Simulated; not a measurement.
# Zn2CaSb2, PBE: a self-consistent calculation at fixed positions

Program: an electronic-structure code (development build), plane waves with its own PAW datasets. The cell matches entry 7221359 of the Crystallography Open Database, at 1.028 times its volume per atom.

## Input

Lengths are in Å, energies in eV and positions fractional. Keys for the starting density, mixing and convergence are left out.

```yaml
crystal:
  lattice:
    - [4.482426, 0.0, 0.0]
    - [-2.241213, 3.881896, 0.0]
    - [0.0, 0.0, 7.533625]
  atoms:
    - { symbol: Zn, position: [0.3333, 0.6667, 0.6307] }
    - { symbol: Zn, position: [0.6667, 0.3333, 0.3693] }
    - { symbol: Ca, position: [0.0, 0.0, 0.0] }
    - { symbol: Sb, position: [0.3333, 0.6667, 0.2571] }
    - { symbol: Sb, position: [0.6667, 0.3333, 0.7429] }
kpoints:
  mp_grid: { grid: [5, 5, 3], shift: [0.0, 0.0, 0.0] }
magnetization:
  spin_polarized: false
scf:
  occupations: { method: fermi_dirac }
  lower_state_search: "off"
hamiltonian:
  pseudopotentials: { kind: paw }
  xc: pbe
basis:
  ecutwfc: 420
```

## Result

- Free energy: -21426.1130 eV per cell, -4285.2226 eV per atom (its zero depends on the PAW datasets)
- Energy extrapolated to zero smearing: -21426.1061 eV per cell
- Valence electrons: 64
- k-points at the start of the run: 24
- Spin: not polarised

Electrons near each atom are the smooth valence density's integral over a sphere (radii in Å: Zn 1.40, Ca 1.40, Sb 1.40). The spheres may overlap, only waves up to 11 Å⁻¹ are summed, and the values aren't ionic charges.

| Atom | Electrons |
|---|---|
| Zn 1 | 11.16 |
| Zn 2 | 11.16 |
| Ca 3 | 8.41 |
| Sb 4 | 13.25 |
| Sb 5 | 13.25 |

Long-wave Fourier components of the smooth valence density, as its integral over the cell times exp(-iG·r), in electrons:

| h k l | d, Å | Re | Im |
|---|---|---|---|
| 0 0 1 | 7.534 | -7.66 | 0.00 |
| 0 1 0 | 3.882 | -13.5 | 0.00 |
| 1 0 0 | 3.882 | -13.5 | 0.00 |
| 1 -1 0 | 3.882 | -13.6 | 0.00 |
| 0 0 2 | 3.767 | -15.8 | 0.00 |
| 0 1 1 | 3.451 | 18.5 | 0.00 |
| 0 1 -1 | 3.451 | 7.02 | 0.00 |
| 1 0 1 | 3.451 | 7.02 | 0.00 |
| 1 0 -1 | 3.451 | 18.5 | 0.00 |
| 1 -1 1 | 3.451 | 18.5 | 0.00 |
| 1 -1 -1 | 3.451 | 7.02 | 0.00 |
| 0 1 2 | 2.703 | 26.2 | 0.00 |
| 0 1 -2 | 2.703 | 1.31 | 0.00 |
| 1 0 2 | 2.703 | 1.31 | 0.00 |

This state isn't known to be the ground state.
